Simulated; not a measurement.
# MnSnF6, a composed functional: a self-consistent calculation at fixed positions

Program: an electronic-structure code (development build), plane waves with its own PAW datasets. The cell is a known structure type with other elements put in, then strained and with its atoms displaced. It was generated, and needn't be a real material.

## Input

Lengths are in Å, energies in eV and positions fractional. Keys for the starting density, mixing and convergence are left out.

```yaml
crystal:
  lattice:
    - [2.644747, 4.529208, -0.018685]
    - [-2.628566, 4.519866, 0.053365]
    - [-2.697821, 1.521252, 4.716602]
  atoms:
    - { symbol: Mn, position: [0.976067, 0.011565, 0.980872] }
    - { symbol: Sn, position: [0.489383, 0.960278, 0.516648] }
    - { symbol: F, position: [0.260974, 0.884326, 0.746228] }
    - { symbol: F, position: [0.861069, 0.521728, 0.726549] }
    - { symbol: F, position: [0.655336, 0.122248, 0.777973] }
    - { symbol: F, position: [0.777136, 0.154365, 0.212774] }
    - { symbol: F, position: [0.067846, 0.590741, 0.216733] }
    - { symbol: F, position: [0.346021, 0.879369, 0.268186] }
kpoints:
  mp_grid: { grid: [4, 5, 4], shift: [0.0, 0.0, 0.5] }
magnetization:
  spin_polarized: false
scf:
  occupations: { method: fermi_dirac }
  lower_state_search: "off"
hamiltonian:
  pseudopotentials: { kind: paw }
  xc: { exchange: r2scan, correlation: pbesol }
basis:
  ecutwfc: 500
```

## Result

- Free energy: -14822.7159 eV per cell, -1852.8395 eV per atom (its zero depends on the PAW datasets)
- Energy extrapolated to zero smearing: -14822.5913 eV per cell
- Valence electrons: 71
- k-points at the start of the run: 40
- Spin: not polarised

Electrons near each atom are the smooth valence density's integral over a sphere (radii in Å: Mn 1.40, Sn 1.40, F 0.96). The spheres may overlap, only waves up to 11 Å⁻¹ are summed, and the values aren't ionic charges.

| Atom | Electrons |
|---|---|
| Mn 1 | 16.02 |
| Sn 2 | 12.94 |
| F 3 | 6.85 |
| F 4 | 6.84 |
| F 5 | 6.83 |
| F 6 | 6.72 |
| F 7 | 6.79 |
| F 8 | 6.81 |

Long-wave Fourier components of the smooth valence density, as its integral over the cell times exp(-iG·r), in electrons:

| h k l | d, Å | Re | Im |
|---|---|---|---|
| 0 0 1 | 4.673 | 4.00 | 2.61 |
| 0 1 1 | 4.361 | 4.68 | -2.70 |
| 1 0 0 | 4.314 | 5.17 | 3.37 |
| 1 1 0 | 4.296 | 6.00 | -3.38 |
| 1 0 -1 | 3.859 | 26.6 | 6.66 |
| 1 1 1 | 3.815 | 26.2 | 5.50 |
| 0 1 0 | 3.768 | 26.0 | 4.49 |
| 0 1 2 | 2.814 | 12.5 | 2.93 |
| 1 1 -1 | 2.761 | 13.8 | 8.58 |
| 1 0 1 | 2.753 | 13.0 | 1.41 |
| 1 -1 -1 | 2.636 | 6.46 | -0.05 |
| 2 1 0 | 2.622 | 0.63 | 7.01 |
| 1 2 1 | 2.614 | 0.98 | 8.10 |
| 1 0 -2 | 2.410 | -1.37 | 0.98 |

This state isn't known to be the ground state.
